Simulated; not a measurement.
# C4Li4, PBE: a self-consistent calculation at fixed positions

Program: an electronic-structure code (development build), plane waves with its own PAW datasets. The cell is disordered. It was generated, and needn't be a real material.

## Input

Lengths are in Å, energies in eV and positions fractional. Keys for the starting density, mixing and convergence are left out.

```yaml
crystal:
  lattice:
    - [4.721819, 0.844918, 0.473481]
    - [0.454787, 5.731408, 0.613761]
    - [0.407727, 0.538138, 3.765822]
  atoms:
    - { symbol: C, position: [0.12289, 0.154338, 0.900674] }
    - { symbol: C, position: [0.944462, 0.062858, 0.413756] }
    - { symbol: C, position: [0.246716, 0.469162, 0.084824] }
    - { symbol: C, position: [0.170566, 0.810711, 0.134481] }
    - { symbol: Li, position: [0.643152, 0.468991, 0.32006] }
    - { symbol: Li, position: [0.635405, 0.147809, 0.941634] }
    - { symbol: Li, position: [0.402624, 0.882131, 0.544449] }
    - { symbol: Li, position: [0.927442, 0.647109, 0.682317] }
kpoints:
  mp_grid: { grid: [4, 4, 5], shift: [0.5, 0.5, 0.0] }
magnetization:
  spin_polarized: false
scf:
  occupations: { method: fermi_dirac }
  lower_state_search: "off"
hamiltonian:
  pseudopotentials: { kind: paw }
  xc: pbe
basis:
  ecutwfc: 420
```

## Result

- Free energy: -1811.0243 eV per cell, -226.3780 eV per atom (its zero depends on the PAW datasets)
- Energy extrapolated to zero smearing: -1810.9827 eV per cell
- Valence electrons: 28
- k-points at the start of the run: 40
- Spin: not polarised

Electrons near each atom are the smooth valence density's integral over a sphere (radii in Å: C 1.06, Li 1.40). The spheres may overlap, only waves up to 11 Å⁻¹ are summed, and the values aren't ionic charges.

| Atom | Electrons |
|---|---|
| C 1 | 3.27 |
| C 2 | 3.33 |
| C 3 | 3.22 |
| C 4 | 3.37 |
| Li 5 | 2.65 |
| Li 6 | 2.80 |
| Li 7 | 2.87 |
| Li 8 | 2.77 |

Long-wave Fourier components of the smooth valence density, as its integral over the cell times exp(-iG·r), in electrons:

| h k l | d, Å | Re | Im |
|---|---|---|---|
| 0 1 0 | 5.462 | 2.34 | -0.54 |
| 1 0 0 | 4.584 | 4.08 | -4.01 |
| 1 1 0 | 3.959 | 4.45 | -0.03 |
| 0 0 1 | 3.647 | 2.15 | -1.82 |
| 0 1 1 | 3.370 | -0.83 | -1.14 |
| 1 1 1 | 3.197 | 0.30 | -1.84 |
| 1 -1 0 | 3.188 | -0.37 | -0.74 |
| 1 0 1 | 3.127 | -0.67 | -3.24 |
| 0 1 -1 | 2.781 | -1.51 | -4.29 |
| 0 2 0 | 2.731 | 1.79 | -2.02 |
| 1 0 -1 | 2.642 | 0.82 | -3.84 |
| 1 2 0 | 2.608 | 2.42 | -3.04 |
| 1 2 1 | 2.496 | 2.22 | 2.02 |
| 0 2 1 | 2.440 | 1.63 | -4.24 |

This state isn't known to be the ground state.
